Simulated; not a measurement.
# Ca2S2Bi2, r2SCAN: a self-consistent calculation at fixed positions

Program: an electronic-structure code (development build), plane waves with its own PAW datasets. The cell is disordered. It was generated, and needn't be a real material.

## Input

Lengths are in Å, energies in eV and positions fractional. Keys for the starting density, mixing and convergence are left out.

```yaml
crystal:
  lattice:
    - [5.154104, -1.923398, -0.300368]
    - [-0.535893, 5.655056, 0.204711]
    - [-1.222504, 0.014246, 6.228573]
  atoms:
    - { symbol: Ca, position: [0.367544, 0.437313, 0.671044] }
    - { symbol: Ca, position: [0.173266, 0.537018, 0.127191] }
    - { symbol: S, position: [0.637193, 0.372101, 0.271401] }
    - { symbol: S, position: [0.483156, 0.963124, 0.483597] }
    - { symbol: Bi, position: [0.875233, 0.911026, 0.198627] }
    - { symbol: Bi, position: [0.020681, 0.809247, 0.686443] }
kpoints:
  mp_grid: { grid: [4, 4, 3], shift: [0.5, 0.0, 0.0] }
magnetization:
  spin_polarized: false
scf:
  occupations: { method: methfessel_paxton, width: 0.0199 }
  lower_state_search: "off"
hamiltonian:
  pseudopotentials: { kind: paw }
  xc: r2scan
basis:
  ecutwfc: 500
```

## Result

- Free energy: -30279.7119 eV per cell, -5046.6186 eV per atom (its zero depends on the PAW datasets)
- Energy extrapolated to zero smearing: -30279.7119 eV per cell
- Valence electrons: 62
- k-points at the start of the run: 24
- Spin: not polarised

Electrons near each atom are the smooth valence density's integral over a sphere (radii in Å: Ca 1.40, S 1.32, Bi 1.40). The spheres may overlap, only waves up to 11 Å⁻¹ are summed, and the values aren't ionic charges.

| Atom | Electrons |
|---|---|
| Ca 1 | 8.33 |
| Ca 2 | 8.40 |
| S 3 | 5.18 |
| S 4 | 5.19 |
| Bi 5 | 12.80 |
| Bi 6 | 12.88 |

Long-wave Fourier components of the smooth valence density, as its integral over the cell times exp(-iG·r), in electrons:

| h k l | d, Å | Re | Im |
|---|---|---|---|
| 0 0 1 | 6.162 | -4.66 | -4.40 |
| 0 1 0 | 5.104 | 0.98 | 13.8 |
| 1 0 0 | 4.817 | 10.5 | -2.72 |
| 1 -1 0 | 4.667 | 10.7 | -3.52 |
| 1 0 -1 | 4.316 | -4.31 | 1.83 |
| 1 -1 -1 | 4.086 | -8.80 | 4.65 |
| 0 1 -1 | 4.038 | -0.74 | 3.03 |
| 0 1 1 | 3.831 | -6.21 | -3.23 |
| 1 -1 1 | 3.438 | 7.56 | 8.05 |
| 1 0 1 | 3.426 | 15.4 | -0.25 |
| 0 0 2 | 3.081 | -15.5 | -20.0 |
| 1 0 -2 | 2.925 | -2.63 | 5.76 |
| 1 1 0 | 2.923 | 6.11 | 23.4 |
| 1 1 -1 | 2.837 | -0.70 | -0.07 |

This state isn't known to be the ground state.
